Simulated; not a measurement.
# In5CoPr, PBE: a self-consistent calculation at fixed positions

Program: an electronic-structure code (development build), plane waves with its own PAW datasets. The cell is a known structure type with other elements put in, then strained and with its atoms displaced. It was generated, and needn't be a real material.

## Input

Lengths are in Å, energies in eV and positions fractional. Keys for the starting density, mixing and convergence are left out.

```yaml
crystal:
  lattice:
    - [4.578455, -0.085317, 0.098482]
    - [-0.085317, 4.622316, -0.050538]
    - [0.160513, -0.082371, 7.124214]
  atoms:
    - { symbol: In, position: [0.947251, 0.498925, 0.288169] }
    - { symbol: In, position: [0.557304, 0.986262, 0.308157] }
    - { symbol: In, position: [0.002187, 0.497212, 0.659025] }
    - { symbol: In, position: [0.480592, 0.078175, 0.675335] }
    - { symbol: Co, position: [0.932735, 0.02742, 0.503276] }
    - { symbol: In, position: [0.524887, 0.588937, 0.998866] }
    - { symbol: Pr, position: [0.99598, 0.004727, 0.023252] }
kpoints:
  mp_grid: { grid: [4, 4, 3], shift: [0.5, 0.5, 0.5] }
magnetization:
  spin_polarized: false
scf:
  occupations: { method: fermi_dirac }
  lower_state_search: "off"
hamiltonian:
  pseudopotentials: { kind: paw }
  xc: pbe
basis:
  ecutwfc: 420
```

## Result

- Free energy: -40048.5302 eV per cell, -5721.2186 eV per atom (its zero depends on the PAW datasets)
- Energy extrapolated to zero smearing: -40048.3108 eV per cell
- Valence electrons: 95
- k-points at the start of the run: 24
- Spin: not polarised

Electrons near each atom are the smooth valence density's integral over a sphere (radii in Å: In 1.40, Co 1.39, Pr 1.40). The spheres may overlap, only waves up to 11 Å⁻¹ are summed, and the values aren't ionic charges.

| Atom | Electrons |
|---|---|
| In 1 | 11.72 |
| In 2 | 11.87 |
| In 3 | 11.63 |
| In 4 | 11.66 |
| Co 5 | 17.03 |
| In 6 | 11.60 |
| Pr 7 | 10.61 |

Long-wave Fourier components of the smooth valence density, as the integral over the cell of the density times exp(-iG·r), in electrons:

| h k l | d, Å | Re | Im |
|---|---|---|---|
| 0 0 1 | 7.118 | -12.0 | -3.19 |
| 0 1 0 | 4.619 | 13.8 | -1.58 |
| 1 0 0 | 4.573 | 12.7 | 13.3 |
| 1 0 1 | 3.926 | -7.40 | -7.28 |
| 0 1 -1 | 3.913 | -18.7 | 9.94 |
| 0 1 1 | 3.838 | -9.42 | 7.82 |
| 1 0 -1 | 3.773 | -21.0 | -3.73 |
| 0 0 2 | 3.559 | 6.18 | -7.58 |
| 1 -1 0 | 3.310 | -5.24 | 7.52 |
| 1 1 0 | 3.192 | -5.98 | 0.42 |
| 1 -1 1 | 3.057 | 17.7 | -1.72 |
| 1 -1 -1 | 2.950 | 8.43 | -3.56 |
| 1 1 1 | 2.930 | 7.16 | -8.72 |
| 1 1 -1 | 2.896 | 12.7 | -9.74 |

This state isn't known to be the ground state. Spin polarisation was switched off, and a magnetic state may lie much lower.
